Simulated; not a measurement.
# Ag2Te4Ga2, a composed functional +U: a self-consistent calculation at fixed positions

Program: an electronic-structure code (development build), plane waves with its own PAW datasets. The cell is strained, with displaced atoms. It was generated, and needn't be a real material.

## Input

Lengths are in Å, energies in eV and positions fractional. Keys for the starting density, mixing and convergence are left out.

```yaml
crystal:
  lattice:
    - [-0.002815, 6.25992, 0.002709]
    - [6.252719, -0.002815, 0.003759]
    - [3.121383, 3.125981, -5.937398]
  atoms:
    - { symbol: Ag, position: [0.025051, 0.014758, 0.988947] }
    - { symbol: Ag, position: [0.734809, 0.247402, 0.506622] }
    - { symbol: Te, position: [0.369431, 0.365843, 0.756103] }
    - { symbol: Te, position: [0.610806, 0.109668, 0.249731] }
    - { symbol: Te, position: [0.888048, 0.868066, 0.738545] }
    - { symbol: Te, position: [0.141598, 0.625947, 0.240892] }
    - { symbol: Ga, position: [0.497725, 0.49807, 0.019476] }
    - { symbol: Ga, position: [0.255424, 0.765027, 0.501806] }
kpoints:
  mp_grid: { grid: [3, 3, 3], shift: [0.5, 0.0, 0.5] }
magnetization:
  spin_polarized: false
scf:
  occupations: { method: fermi_dirac }
  lower_state_search: "off"
hamiltonian:
  pseudopotentials: { kind: paw }
  xc: { exchange: { rpbe: 0.42, slater: 0.58 }, correlation: pbe }
  hubbard:
    projectors: all-electron-ortho-atomic
    sites: [{ species: Ag, l: d, u_eff: 4.25 }]
basis:
  ecutwfc: 420
```

## Result

- Free energy: -49858.2487 eV per cell, -6232.2811 eV per atom (its zero depends on the PAW datasets)
- Energy extrapolated to zero smearing: -49858.2484 eV per cell
- Valence electrons: 128
- k-points at the start of the run: 14
- Spin: not polarised

Electrons near each atom are the smooth valence density's integral over a sphere (radii in Å: Ag 1.40, Te 1.40, Ga 1.40). The spheres may overlap, only waves up to 11 Å⁻¹ are summed, and the values aren't ionic charges.

| Atom | Electrons |
|---|---|
| Ag 1 | 18.27 |
| Ag 2 | 18.17 |
| Te 3 | 14.21 |
| Te 4 | 14.22 |
| Te 5 | 14.18 |
| Te 6 | 14.17 |
| Ga 7 | 12.01 |
| Ga 8 | 12.10 |

Eigenvalues of the Hubbard occupation matrices (for one spin):

- Ag 1 4d: 0.98 0.99 0.99 0.99 0.99
- Ag 2 4d: 0.99 0.99 0.99 0.99 0.99

Long-wave Fourier components of the smooth valence density, as the integral over the cell of the density times exp(-iG·r), in electrons:

| h k l | d, Å | Re | Im |
|---|---|---|---|
| 0 0 1 | 5.941 | 0.22 | 0.61 |
| 1 0 0 | 5.540 | 2.38 | -0.49 |
| 1 0 1 | 5.536 | 5.45 | -4.22 |
| 0 1 0 | 5.536 | 7.62 | -6.17 |
| 0 1 1 | 5.530 | 4.24 | 4.85 |
| 1 -1 0 | 4.426 | -0.03 | -3.36 |
| 1 1 1 | 4.422 | -0.38 | -2.86 |
| 1 1 0 | 3.550 | 45.7 | 39.5 |
| 1 -1 1 | 3.550 | 49.3 | 42.6 |
| 1 -1 -1 | 3.549 | 43.7 | -40.7 |
| 1 1 2 | 3.545 | 50.6 | -47.1 |
| 1 0 -1 | 3.348 | 5.97 | -11.8 |
| 0 1 -1 | 3.348 | 0.41 | 0.84 |
| 1 0 2 | 3.345 | 4.95 | 5.91 |

This state isn't known to be the ground state.
